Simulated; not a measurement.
# S2KNiFe, a composed functional: a self-consistent calculation at fixed positions

Program: an electronic-structure code (development build), plane waves with its own PAW datasets. The cell is a crystal's, with a point defect. It was generated, and needn't be a real material.

## Input

Lengths are in Å, energies in eV and positions fractional. Keys for the starting density, mixing and convergence are left out.

```yaml
crystal:
  lattice:
    - [-0.013316, 3.789945, 0.065138]
    - [3.737196, -0.013316, -0.038964]
    - [1.927869, 1.7781, -6.644628]
  atoms:
    - { symbol: S, position: [0.32357, 0.335313, 0.300116] }
    - { symbol: S, position: [0.676155, 0.617453, 0.730527] }
    - { symbol: K, position: [0.991287, 0.989111, 0.002209] }
    - { symbol: Ni, position: [0.840108, 0.263932, 0.528516], spin: 2.0 }
    - { symbol: Fe, position: [0.240532, 0.735715, 0.474396], spin: 4.0 }
kpoints:
  mp_grid: { grid: [5, 5, 3], shift: [0, 0, 0] }
magnetization:
  spin_polarized: true
scf:
  occupations: { method: gaussian, width: 0.0333 }
hamiltonian:
  pseudopotentials: { kind: paw }
  xc:
    exchange: pbe
    correlation: pbe
    exx: { coeff: 0.202, omega: 0.112 }
basis:
  ecutwfc: 420
```

## Result

- Free energy: -13663.9889 eV per cell, -2732.7978 eV per atom (its zero depends on the PAW datasets)
- Energy extrapolated to zero smearing: -13663.9889 eV per cell
- Valence electrons: 55
- k-points at the start of the run: 38
- Spin: collinear
- Total spin moment of the cell: about 5.0 μB

Electrons near each atom are the smooth valence density's integral over a sphere (radii in Å: S 1.32, K 1.40, Ni 1.38, Fe 1.40). The spheres may overlap, only waves up to 11 Å⁻¹ are summed, and the values aren't ionic charges. The spin moments are the program's own, from other spheres that don't overlap.

| Atom | Electrons | Spin moment, μB |
|---|---|---|
| S 1 | 5.72 | 0.15 |
| S 2 | 5.48 | 0.15 |
| K 3 | 7.85 | 0.01 |
| Ni 4 | 18.11 | 0.96 |
| Fe 5 | 15.77 | 3.38 |

Long-wave Fourier components of the smooth valence density, as its integral over the cell times exp(-iG·r), in electrons:

| h k l | d, Å | Re | Im |
|---|---|---|---|
| 0 0 1 | 6.654 | -25.6 | 0.80 |
| 1 0 0 | 3.676 | 11.5 | 0.36 |
| 0 1 1 | 3.616 | 8.50 | 2.31 |
| 1 0 1 | 3.612 | -12.3 | 2.05 |
| 0 1 0 | 3.579 | -0.97 | -2.61 |
| 0 0 2 | 3.327 | 24.6 | -0.25 |
| 1 0 -1 | 2.930 | 5.76 | -0.56 |
| 0 1 2 | 2.887 | -0.95 | -1.95 |
| 1 0 2 | 2.834 | 23.1 | -2.81 |
| 0 1 -1 | 2.830 | 6.90 | 3.71 |
| 1 -1 0 | 2.669 | -13.4 | 5.55 |
| 1 1 1 | 2.652 | -9.96 | 6.98 |
| 1 -1 -1 | 2.510 | 24.4 | -5.49 |
| 1 1 0 | 2.471 | 22.2 | -5.68 |

This state isn't known to be the ground state.
